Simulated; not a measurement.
# Cd2Br4, PBE: a self-consistent calculation at fixed positions

Program: an electronic-structure code (development build), plane waves with its own PAW datasets. The cell is a known structure type with other elements put in, then strained and with its atoms displaced. It was generated, and needn't be a real material.

## Input

Lengths are in Å, energies in eV and positions fractional. Keys for the starting density, mixing and convergence are left out.

```yaml
crystal:
  lattice:
    - [3.936233, 0.000189, -0.041676]
    - [-1.967953, 3.465661, 0.033747]
    - [-0.134365, 0.048058, 12.841083]
  atoms:
    - { symbol: Cd, position: [0.326532, 0.666185, 0.01578] }
    - { symbol: Cd, position: [0.671931, 0.354188, 0.483795] }
    - { symbol: Br, position: [0.389041, 0.702741, 0.357045] }
    - { symbol: Br, position: [0.715685, 0.3439, 0.865223] }
    - { symbol: Br, position: [0.939888, 0.000197, 0.636373] }
    - { symbol: Br, position: [0.973247, 0.009862, 0.123896] }
kpoints:
  mp_grid: { grid: [5, 5, 2], shift: [0.5, 0.0, 0.5] }
magnetization:
  spin_polarized: false
scf:
  occupations: { method: fermi_dirac }
  lower_state_search: "off"
hamiltonian:
  pseudopotentials: { kind: paw }
  xc: pbe
basis:
  ecutwfc: 420
```

## Result

- Free energy: -27646.1908 eV per cell, -4607.6985 eV per atom (its zero depends on the PAW datasets)
- Energy extrapolated to zero smearing: -27646.1908 eV per cell
- Valence electrons: 68
- k-points at the start of the run: 25
- Spin: not polarised

Electrons near each atom are the smooth valence density's integral over a sphere (radii in Å: Cd 1.40, Br 1.40). The spheres may overlap, only waves up to 11 Å⁻¹ are summed, and the values aren't ionic charges.

| Atom | Electrons |
|---|---|
| Cd 1 | 18.59 |
| Cd 2 | 18.50 |
| Br 3 | 6.06 |
| Br 4 | 6.00 |
| Br 5 | 5.97 |
| Br 6 | 6.13 |

Long-wave Fourier components of the smooth valence density, as its integral over the cell times exp(-iG·r), in electrons:

| h k l | d, Å | Re | Im |
|---|---|---|---|
| 0 0 1 | 12.839 | 0.65 | -3.67 |
| 0 0 2 | 6.419 | 32.4 | 0.01 |
| 0 0 3 | 4.280 | 1.09 | -9.61 |
| 0 1 0 | 3.466 | -12.1 | 1.28 |
| 1 0 0 | 3.423 | -10.2 | 3.04 |
| 1 -1 0 | 3.422 | -10.8 | 1.93 |
| 0 1 1 | 3.352 | 5.67 | 20.7 |
| 0 1 -1 | 3.340 | -3.52 | 18.4 |
| 1 -1 -1 | 3.325 | -5.91 | 20.4 |
| 1 0 -1 | 3.319 | 6.25 | -24.8 |
| 1 0 1 | 3.295 | -3.02 | -19.1 |
| 1 -1 1 | 3.289 | 1.50 | 21.7 |
| 0 0 4 | 3.210 | 13.4 | -1.25 |
| 0 1 2 | 3.059 | -10.7 | -8.07 |

This state isn't known to be the ground state.
